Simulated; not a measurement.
# La2Os4, a composed functional: a self-consistent calculation at fixed positions

Program: an electronic-structure code (development build), plane waves with its own PAW datasets. The cell matches entry 1537657 of the Crystallography Open Database, at 1.013 times its volume per atom.

## Input

Lengths are in Å, energies in eV and positions fractional. Keys for the starting density, mixing and convergence are left out.

```yaml
crystal:
  lattice:
    - [0.0, 3.88773847, 3.88773847]
    - [3.88773847, 0.0, 3.88773847]
    - [3.88773847, 3.88773847, 0.0]
  atoms:
    - { symbol: La, position: [0.0, 0.0, 0.0] }
    - { symbol: La, position: [0.25, 0.25, 0.25] }
    - { symbol: Os, position: [0.625, 0.625, 0.625], spin: 2.0 }
    - { symbol: Os, position: [0.125, 0.625, 0.625], spin: 2.0 }
    - { symbol: Os, position: [0.625, 0.625, 0.125], spin: 2.0 }
    - { symbol: Os, position: [0.625, 0.125, 0.625], spin: 2.0 }
kpoints:
  mp_grid: { grid: [4, 4, 4], shift: [0, 0, 0] }
magnetization:
  spin_polarized: true
scf:
  occupations: { method: gaussian, width: 0.026 }
hamiltonian:
  pseudopotentials: { kind: paw }
  xc:
    exchange: pbe
    correlation: pbe
    exx: { coeff: 0.131, omega: 0.14 }
basis:
  ecutwfc: 420
```

## Result

- Free energy: -58045.4596 eV per cell, -9674.2433 eV per atom (its zero depends on the PAW datasets)
- Energy extrapolated to zero smearing: -58045.4594 eV per cell
- Valence electrons: 86
- k-points at the start of the run: 8
- Spin: collinear
- Total spin moment of the cell: about 0.9 μB

Electrons near each atom are the smooth valence density's integral over a sphere (radii in Å: La 1.40, Os 1.40). The spheres may overlap, only waves up to 11 Å⁻¹ are summed, and the values aren't ionic charges. The spin moments are the program's own, from other spheres that don't overlap.

| Atom | Electrons | Spin moment, μB |
|---|---|---|
| La 1 | 8.36 | -0.01 |
| La 2 | 8.36 | -0.01 |
| Os 3 | 14.86 | 0.23 |
| Os 4 | 14.86 | 0.23 |
| Os 5 | 14.86 | 0.23 |
| Os 6 | 14.86 | 0.23 |

Long-wave Fourier components of the smooth valence density, as its integral over the cell times exp(-iG·r), in electrons:

| h k l | d, Å | Re | Im |
|---|---|---|---|
| 0 0 1 | 4.489 | -10.6 | 10.6 |
| 0 1 0 | 4.489 | -10.6 | 10.6 |
| 1 0 0 | 4.489 | -10.6 | 10.6 |
| 1 1 1 | 4.489 | -10.6 | -10.6 |
| 1 2 1 | 2.749 | 6.59 | 0.00 |
| 2 1 1 | 2.749 | 6.59 | 0.00 |
| 0 1 -1 | 2.749 | 6.59 | 0.00 |
| 1 0 -1 | 2.749 | 6.59 | 0.00 |
| 1 1 2 | 2.749 | 6.59 | 0.00 |
| 1 -1 0 | 2.749 | 6.59 | 0.00 |
| 0 1 2 | 2.344 | 11.8 | 11.8 |
| 0 2 1 | 2.344 | 11.8 | 11.8 |
| 1 0 2 | 2.344 | 11.8 | 11.8 |
| 1 1 -1 | 2.344 | 11.8 | -11.8 |

This state isn't known to be the ground state.
